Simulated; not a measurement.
# Cr2N2CdF2, a composed functional: a self-consistent calculation at fixed positions

Program: an electronic-structure code (development build), plane waves with its own PAW datasets. The cell is a stack of two films. It was generated, and needn't be a real material.

## Input

Lengths are in Å, energies in eV and positions fractional. Keys for the starting density, mixing and convergence are left out.

```yaml
crystal:
  lattice:
    - [3.332504, 0.002409, -0.053837]
    - [-1.668339, -2.995778, 0.031592]
    - [-0.136033, -0.013636, 8.067255]
  atoms:
    - { symbol: Cr, position: [0.856153, 0.325269, 0.048517], spin: 3.0 }
    - { symbol: Cr, position: [0.185686, 0.895367, 0.267513], spin: 3.0 }
    - { symbol: "N", position: [0.461821, 0.519553, 0.153636], spin: 0.0 }
    - { symbol: "N", position: [0.804572, 0.235102, 0.383727], spin: 0.0 }
    - { symbol: Cd, position: [0.055508, 0.956353, 0.875082], spin: 0.0 }
    - { symbol: F, position: [0.019475, 0.961986, 0.526923], spin: 0.0 }
    - { symbol: F, position: [0.281088, 0.619473, 0.763902], spin: 0.0 }
kpoints:
  mp_grid: { grid: [6, 6, 3], shift: [0.0, 0.0, 0.0] }
magnetization:
  spin_polarized: true
scf:
  occupations: { method: gaussian, width: 0.0947 }
hamiltonian:
  pseudopotentials: { kind: paw }
  xc: { exchange: r2scan, correlation: pbesol }
basis:
  ecutwfc: 500
```

## Result

- Free energy: -17438.5604 eV per cell, -2491.2229 eV per atom (its zero depends on the PAW datasets)
- Energy extrapolated to zero smearing: -17438.5535 eV per cell
- Valence electrons: 72
- k-points at the start of the run: 56
- Spin: collinear
- Total spin moment of the cell: about -0.2 μB

Electrons near each atom are the smooth valence density's integral over a sphere (radii in Å: Cr 1.40, N 1.02, Cd 1.40, F 0.96). The spheres may overlap, only waves up to 11 Å⁻¹ are summed, and the values aren't ionic charges. The spin moments are the program's own, from other spheres that don't overlap.

| Atom | Electrons | Spin moment, μB |
|---|---|---|
| Cr 1 | 14.19 | -2.22 |
| Cr 2 | 13.62 | 2.30 |
| N 3 | 4.99 | 0.03 |
| N 4 | 4.54 | -0.23 |
| Cd 5 | 19.38 | -0.02 |
| F 6 | 6.61 | 0.04 |
| F 7 | 6.81 | -0.01 |

Long-wave Fourier components of the smooth valence density, as its integral over the cell times exp(-iG·r), in electrons:

| h k l | d, Å | Re | Im |
|---|---|---|---|
| 0 0 1 | 8.064 | 17.3 | -2.85 |
| 0 0 2 | 4.032 | -2.64 | 10.8 |
| 0 1 0 | 2.995 | 14.1 | 3.16 |
| 1 -1 0 | 2.913 | 1.70 | -9.53 |
| 1 0 0 | 2.909 | 23.7 | -9.42 |
| 0 1 1 | 2.810 | -8.19 | -1.75 |
| 0 1 -1 | 2.804 | 1.80 | -6.49 |
| 1 -1 -1 | 2.767 | 3.13 | -10.4 |
| 1 0 -1 | 2.761 | 2.20 | -2.94 |
| 1 -1 1 | 2.713 | -7.04 | 8.72 |
| 1 0 1 | 2.713 | 9.28 | 7.03 |
| 0 0 3 | 2.688 | -7.53 | 4.67 |
| 0 1 2 | 2.408 | -5.85 | 2.01 |
| 0 1 -2 | 2.400 | 5.05 | -27.9 |

This state isn't known to be the ground state.
